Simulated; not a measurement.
# V2O8Mo, PBE: a self-consistent calculation at fixed positions

Program: an electronic-structure code (development build), plane waves with its own PAW datasets. The cell is disordered. It was generated, and needn't be a real material.

## Input

Lengths are in Å, energies in eV and positions fractional. Keys for the starting density, mixing and convergence are left out.

```yaml
crystal:
  lattice:
    - [5.399481, 0.913679, -1.219175]
    - [0.737233, 6.327326, 0.536109]
    - [0.18526, 0.394918, 4.794236]
  atoms:
    - { symbol: V, position: [0.297982, 0.132503, 0.454947] }
    - { symbol: V, position: [0.000147, 0.438195, 0.82777] }
    - { symbol: O, position: [0.236097, 0.796611, 0.11423] }
    - { symbol: O, position: [0.711794, 0.838048, 0.732644] }
    - { symbol: O, position: [0.464125, 0.503659, 0.392041] }
    - { symbol: O, position: [0.733391, 0.624211, 0.293702] }
    - { symbol: Mo, position: [0.79057, 0.021274, 0.173849] }
    - { symbol: O, position: [0.236712, 0.732568, 0.590372] }
    - { symbol: O, position: [0.095832, 0.570279, 0.312379] }
    - { symbol: O, position: [0.476857, 0.367197, 0.797145] }
    - { symbol: O, position: [0.999008, 0.965957, 0.730038] }
kpoints:
  mp_grid: { grid: [4, 3, 4], shift: [0.5, 0.0, 0.5] }
magnetization:
  spin_polarized: false
scf:
  occupations: { method: fermi_dirac }
  lower_state_search: "off"
hamiltonian:
  pseudopotentials: { kind: paw }
  xc: pbe
basis:
  ecutwfc: 420
```

## Result

- Free energy: -15285.9200 eV per cell, -1389.6291 eV per atom (its zero depends on the PAW datasets)
- Energy extrapolated to zero smearing: -15285.6327 eV per cell
- Valence electrons: 88
- k-points at the start of the run: 24
- Spin: not polarised

Electrons near each atom are the smooth valence density's integral over a sphere (radii in Å: V 1.40, O 0.95, Mo 1.40). The spheres may overlap, only waves up to 11 Å⁻¹ are summed, and the values aren't ionic charges.

| Atom | Electrons |
|---|---|
| V 1 | 11.35 |
| V 2 | 11.25 |
| O 3 | 5.21 |
| O 4 | 5.29 |
| O 5 | 5.20 |
| O 6 | 5.25 |
| Mo 7 | 11.81 |
| O 8 | 5.22 |
| O 9 | 5.27 |
| O 10 | 5.28 |
| O 11 | 5.26 |

Long-wave Fourier components of the smooth valence density, as its integral over the cell times exp(-iG·r), in electrons:

| h k l | d, Å | Re | Im |
|---|---|---|---|
| 0 1 0 | 6.029 | -0.16 | 4.94 |
| 1 0 0 | 5.294 | 8.56 | -4.73 |
| 1 1 0 | 4.714 | -2.47 | 9.84 |
| 0 0 1 | 4.629 | -7.75 | -1.36 |
| 0 1 1 | 4.142 | 4.29 | -4.16 |
| 1 0 -1 | 3.939 | 6.30 | 7.48 |
| 1 -1 0 | 3.506 | 3.54 | 1.06 |
| 1 1 -1 | 3.340 | 1.62 | 7.28 |
| 0 1 -1 | 3.333 | -3.82 | 3.91 |
| 1 1 1 | 3.267 | 5.88 | 0.12 |
| 1 -1 -1 | 3.257 | -9.29 | 9.55 |
| 1 0 1 | 3.159 | 9.20 | 16.5 |
| 1 2 0 | 3.024 | 5.08 | 13.5 |
| 0 2 0 | 3.015 | 13.0 | -0.87 |

This state isn't known to be the ground state.
